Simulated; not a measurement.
# Eu2Hg4, r2SCAN: a self-consistent calculation at fixed positions

Program: an electronic-structure code (development build), plane waves with its own PAW datasets. The cell matches entry 1524568 of the Crystallography Open Database, at 1.018 times its volume per atom.

## Input

Lengths are in Å, energies in eV and positions fractional. Keys for the starting density, mixing and convergence are left out.

```yaml
crystal:
  lattice:
    - [4.99880139, 0.0, 0.0]
    - [-4.99880139, 8.65818552, 0.0]
    - [0.0, 0.0, 3.72647065]
  atoms:
    - { symbol: Eu, position: [0.0, 0.0, 0.0] }
    - { symbol: Eu, position: [0.0, 0.5, 0.0] }
    - { symbol: Hg, position: [0.3333, 0.33335, 0.5] }
    - { symbol: Hg, position: [0.3333, 0.83335, 0.5] }
    - { symbol: Hg, position: [0.6666, 0.16665, 0.5] }
    - { symbol: Hg, position: [0.6666, 0.66665, 0.5] }
kpoints:
  mp_grid: { grid: [4, 2, 5], shift: [0.0, 0.0, 0.5] }
magnetization:
  spin_polarized: true
scf:
  occupations: { method: methfessel_paxton, width: 0.0355 }
hamiltonian:
  pseudopotentials: { kind: paw }
  xc: r2scan
basis:
  ecutwfc: 500
```

## Result

- Free energy: -72874.8719 eV per cell, -12145.8120 eV per atom (its zero depends on the PAW datasets)
- Energy extrapolated to zero smearing: -72874.8719 eV per cell
- Valence electrons: 114
- k-points at the start of the run: 22 (the crystal's symmetry wasn't imposed)
- Spin: collinear
- Total spin moment of the cell: about -0.3 μB

Electrons near each atom are the smooth valence density's integral over a sphere (radii in Å: Eu 1.40, Hg 1.40). The spheres may overlap, only waves up to 11 Å⁻¹ are summed, and the values aren't ionic charges. The spin moments are the program's own, from other spheres that don't overlap.

| Atom | Electrons | Spin moment, μB |
|---|---|---|
| Eu 1 | 14.77 | -6.96 |
| Eu 2 | 14.76 | 6.90 |
| Hg 3 | 18.66 | -0.01 |
| Hg 4 | 18.66 | -0.02 |
| Hg 5 | 18.66 | -0.02 |
| Hg 6 | 18.66 | -0.01 |

Long-wave Fourier components of the smooth valence density, as its integral over the cell times exp(-iG·r), in electrons:

| h k l | d, Å | Re | Im |
|---|---|---|---|
| 0 2 0 | 4.329 | -6.62 | 0.00 |
| 1 0 0 | 4.329 | -6.64 | -0.01 |
| 1 -2 0 | 4.329 | -6.64 | -0.01 |
| 0 0 1 | 3.727 | -35.5 | 0.00 |
| 0 2 1 | 2.824 | 42.1 | 0.00 |
| 0 2 -1 | 2.824 | 42.1 | 0.00 |
| 1 0 1 | 2.824 | 42.2 | 0.01 |
| 1 0 -1 | 2.824 | 42.2 | 0.01 |
| 1 -2 1 | 2.824 | 42.1 | 0.01 |
| 1 -2 -1 | 2.824 | 42.2 | 0.01 |
| 1 2 0 | 2.499 | 58.0 | 0.01 |
| 1 -4 0 | 2.499 | 58.0 | 0.01 |
| 2 -2 0 | 2.499 | 57.9 | 0.03 |
| 0 4 0 | 2.164 | -3.76 | 0.00 |

This state isn't known to be the ground state.
